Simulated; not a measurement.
# H8N4Eu4, a composed functional: a self-consistent calculation at fixed positions

Program: an electronic-structure code (development build), plane waves with its own PAW datasets. The cell is a known structure type with other elements put in, at an estimated volume. It was generated, and needn't be a real material.

## Input

Lengths are in Å, energies in eV and positions fractional. Keys for the starting density, mixing and convergence are left out.

```yaml
crystal:
  lattice:
    - [-4.800671, 0.0, 4.324305]
    - [4.800671, 0.0, 4.324305]
    - [0.0, 5.609097, 4.324305]
  atoms:
    - { symbol: H, position: [0.332, 0.412, 0.886] }
    - { symbol: H, position: [0.298, 0.218, 0.114] }
    - { symbol: H, position: [0.588, 0.668, 0.114] }
    - { symbol: H, position: [0.782, 0.702, 0.886] }
    - { symbol: H, position: [0.418, 0.838, 0.614] }
    - { symbol: H, position: [0.452, 0.032, 0.386] }
    - { symbol: H, position: [0.162, 0.582, 0.386] }
    - { symbol: H, position: [0.968, 0.548, 0.614] }
    - { symbol: "N", position: [0.2365, 0.2365, 0.0] }
    - { symbol: "N", position: [0.7635, 0.7635, 0.0] }
    - { symbol: "N", position: [0.5135, 0.0135, 0.5] }
    - { symbol: "N", position: [0.9865, 0.4865, 0.5] }
    - { symbol: Eu, position: [0.8548, 0.8548, 0.2904] }
    - { symbol: Eu, position: [0.1452, 0.1452, 0.7096] }
    - { symbol: Eu, position: [0.8952, 0.3952, 0.2096] }
    - { symbol: Eu, position: [0.6048, 0.1048, 0.7904] }
kpoints:
  mp_grid: { grid: [3, 3, 3], shift: [0.0, 0.0, 0.0] }
magnetization:
  spin_polarized: false
scf:
  occupations: { method: fermi_dirac }
  lower_state_search: standard
hamiltonian:
  pseudopotentials: { kind: paw }
  xc: { exchange: r2scan, correlation: pbesol }
basis:
  ecutwfc: 500
```

## Result

- Free energy: -36814.3711 eV per cell, -2300.8982 eV per atom (its zero depends on the PAW datasets)
- Energy extrapolated to zero smearing: -36814.1900 eV per cell
- Valence electrons: 96
- k-points at the start of the run: 8
- Spin: not polarised

Electrons near each atom are the smooth valence density's integral over a sphere (radii in Å: H 0.66, N 1.02, Eu 1.40). The spheres may overlap, only waves up to 11 Å⁻¹ are summed, and the values aren't ionic charges.

| Atom | Electrons |
|---|---|
| H 1 | 0.99 |
| H 2 | 0.99 |
| H 3 | 0.99 |
| H 4 | 0.99 |
| H 5 | 0.99 |
| H 6 | 0.99 |
| H 7 | 0.99 |
| H 8 | 0.99 |
| N 9 | 5.33 |
| N 10 | 5.33 |
| N 11 | 5.33 |
| N 12 | 5.33 |
| Eu 13 | 14.75 |
| Eu 14 | 14.75 |
| Eu 15 | 14.75 |
| Eu 16 | 14.75 |

Long-wave Fourier components of the smooth valence density, as its integral over the cell times exp(-iG·r), in electrons:

| h k l | d, Å | Re | Im |
|---|---|---|---|
| 1 0 0 | 5.576 | 16.5 | 16.5 |
| 1 0 1 | 5.576 | 16.5 | -16.5 |
| 0 1 0 | 5.576 | 16.5 | -16.5 |
| 0 1 1 | 5.576 | 16.5 | 16.5 |
| 1 -1 1 | 3.647 | 7.87 | 0.00 |
| 1 -1 -1 | 3.647 | 7.87 | 0.00 |
| 1 1 0 | 3.425 | -28.1 | 0.00 |
| 1 1 2 | 3.425 | -28.1 | 0.00 |
| 1 0 2 | 3.232 | -18.2 | -18.2 |
| 1 0 -1 | 3.232 | -18.2 | 18.2 |
| 0 1 2 | 3.232 | -18.2 | 18.2 |
| 0 1 -1 | 3.232 | -18.2 | -18.2 |
| 0 2 1 | 3.213 | 22.8 | 0.00 |
| 2 0 1 | 3.213 | 22.8 | 0.00 |

This state isn't known to be the ground state.
